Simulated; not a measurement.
# Pd2H8Rb4, a composed functional: a self-consistent calculation at fixed positions

Program: an electronic-structure code (development build), plane waves with its own PAW datasets. The cell is strained, with displaced atoms. It was generated, and needn't be a real material.

## Input

Lengths are in Å, energies in eV and positions fractional. Keys for the starting density, mixing and convergence are left out.

```yaml
crystal:
  lattice:
    - [5.653057, -0.028843, -0.091366]
    - [-0.028843, 5.581731, -0.015857]
    - [-0.133199, -0.023117, 8.479159]
  atoms:
    - { symbol: Pd, position: [0.025144, 0.97521, 0.004381] }
    - { symbol: Pd, position: [0.529088, 0.499048, 0.49301] }
    - { symbol: H, position: [0.178856, 0.201948, 0.986113] }
    - { symbol: H, position: [0.320971, 0.688988, 0.497048] }
    - { symbol: H, position: [0.837273, 0.811309, 0.004281] }
    - { symbol: H, position: [0.690283, 0.307534, 0.491182] }
    - { symbol: H, position: [0.014968, 0.993864, 0.194729] }
    - { symbol: H, position: [0.522224, 0.476063, 0.700825] }
    - { symbol: H, position: [0.50184, 0.480878, 0.289776] }
    - { symbol: H, position: [0.986775, 0.012091, 0.809161] }
    - { symbol: Rb, position: [0.999241, 0.510564, 0.245233] }
    - { symbol: Rb, position: [0.978756, 0.501934, 0.734492] }
    - { symbol: Rb, position: [0.480378, 0.007919, 0.240766] }
    - { symbol: Rb, position: [0.51299, 0.036173, 0.751217] }
kpoints:
  mp_grid: { grid: [3, 3, 2], shift: [0.0, 0.5, 0.0] }
magnetization:
  spin_polarized: false
scf:
  occupations: { method: fermi_dirac }
  lower_state_search: "off"
hamiltonian:
  pseudopotentials: { kind: paw }
  xc: { exchange: r2scan, correlation: pbe }
basis:
  ecutwfc: 500
```

## Result

- Free energy: -27212.0134 eV per cell, -1943.7152 eV per atom (its zero depends on the PAW datasets)
- Energy extrapolated to zero smearing: -27212.0134 eV per cell
- Valence electrons: 80
- k-points at the start of the run: 10
- Spin: not polarised

Electrons near each atom are the smooth valence density's integral over a sphere (radii in Å: Pd 1.40, H 0.66, Rb 1.40). The spheres may overlap, only waves up to 11 Å⁻¹ are summed, and the values aren't ionic charges.

| Atom | Electrons |
|---|---|
| Pd 1 | 18.02 |
| Pd 2 | 17.84 |
| H 3 | 0.76 |
| H 4 | 0.73 |
| H 5 | 0.88 |
| H 6 | 0.87 |
| H 7 | 0.72 |
| H 8 | 0.67 |
| H 9 | 0.67 |
| H 10 | 0.69 |
| Rb 11 | 7.50 |
| Rb 12 | 7.50 |
| Rb 13 | 7.50 |
| Rb 14 | 7.50 |

Long-wave Fourier components of the smooth valence density, as its integral over the cell times exp(-iG·r), in electrons:

| h k l | d, Å | Re | Im |
|---|---|---|---|
| 0 0 1 | 8.476 | 0.16 | -1.29 |
| 1 0 0 | 5.651 | 0.24 | 1.12 |
| 0 1 0 | 5.581 | -0.42 | 0.70 |
| 1 0 -1 | 4.772 | 33.9 | -5.52 |
| 0 1 -1 | 4.674 | 31.4 | 2.23 |
| 0 1 1 | 4.649 | 34.6 | 2.55 |
| 1 0 1 | 4.634 | 29.3 | -5.11 |
| 0 0 2 | 4.238 | 5.96 | -1.43 |
| 1 -1 0 | 3.992 | 8.80 | -10.2 |
| 1 1 0 | 3.950 | 9.79 | -1.39 |
| 1 -1 -1 | 3.637 | 2.93 | -0.73 |
| 1 1 -1 | 3.617 | -1.63 | 3.28 |
| 1 -1 1 | 3.586 | 2.67 | -2.37 |
| 1 1 1 | 3.545 | -3.63 | 1.71 |

This state isn't known to be the ground state.
